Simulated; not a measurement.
# Pt2CdSr2, r2SCAN: a self-consistent calculation at fixed positions

Program: an electronic-structure code (development build), plane waves with its own PAW datasets. The cell matches entry 2241454 of the Crystallography Open Database, at 1.048 times its volume per atom.

## Input

Lengths are in Å, energies in eV and positions fractional. Keys for the starting density, mixing and convergence are left out.

```yaml
crystal:
  lattice:
    - [-2.315838, 3.014459, 4.666314]
    - [4.631675, 0.0, 0.0]
    - [2.315838, 3.014459, -4.666314]
  atoms:
    - { symbol: Pt, position: [0.73034, 0.5, 0.73034] }
    - { symbol: Pt, position: [0.26966, 0.5, 0.26966] }
    - { symbol: Cd, position: [0.0, 0.0, 0.0] }
    - { symbol: Sr, position: [0.69995, 0.19995, 0.30005] }
    - { symbol: Sr, position: [0.30005, 0.80005, 0.69995] }
kpoints:
  mp_grid: { grid: [4, 4, 4], shift: [0.5, 0.0, 0.5] }
magnetization:
  spin_polarized: false
scf:
  occupations: { method: fermi_dirac }
  lower_state_search: "off"
hamiltonian:
  pseudopotentials: { kind: paw }
  xc: r2scan
basis:
  ecutwfc: 500
```

## Result

- Free energy: -40456.0527 eV per cell, -8091.2105 eV per atom (its zero depends on the PAW datasets)
- Energy extrapolated to zero smearing: -40456.0199 eV per cell
- Valence electrons: 76
- k-points at the start of the run: 17
- Spin: not polarised

Electrons near each atom are the smooth valence density's integral over a sphere (radii in Å: Pt 1.40, Cd 1.40, Sr 1.40). The spheres may overlap, only waves up to 11 Å⁻¹ are summed, and the values aren't ionic charges.

| Atom | Electrons |
|---|---|
| Pt 1 | 16.93 |
| Pt 2 | 16.93 |
| Cd 3 | 18.82 |
| Sr 4 | 8.04 |
| Sr 5 | 8.04 |

Long-wave Fourier components of the smooth valence density, as its integral over the cell times exp(-iG·r), in electrons:

| h k l | d, Å | Re | Im |
|---|---|---|---|
| 0 0 1 | 5.064 | 8.96 | 0.00 |
| 1 0 0 | 5.064 | 8.96 | 0.00 |
| 1 0 -1 | 4.666 | 35.0 | 0.00 |
| 0 1 0 | 4.149 | -7.72 | 0.00 |
| 1 -1 -1 | 4.149 | -7.72 | 0.00 |
| 0 1 1 | 3.673 | 6.89 | 0.00 |
| 1 -1 0 | 3.673 | 6.89 | 0.00 |
| 1 0 1 | 3.014 | 1.59 | 0.00 |
| 0 1 -1 | 2.886 | 22.8 | 0.00 |
| 1 1 0 | 2.886 | 22.8 | 0.00 |
| 1 -1 -2 | 2.886 | 22.8 | 0.00 |
| 2 -1 -1 | 2.886 | 22.8 | 0.00 |
| 1 0 -2 | 2.764 | 17.0 | 0.00 |
| 2 0 -1 | 2.764 | 17.0 | 0.00 |

This state isn't known to be the ground state.
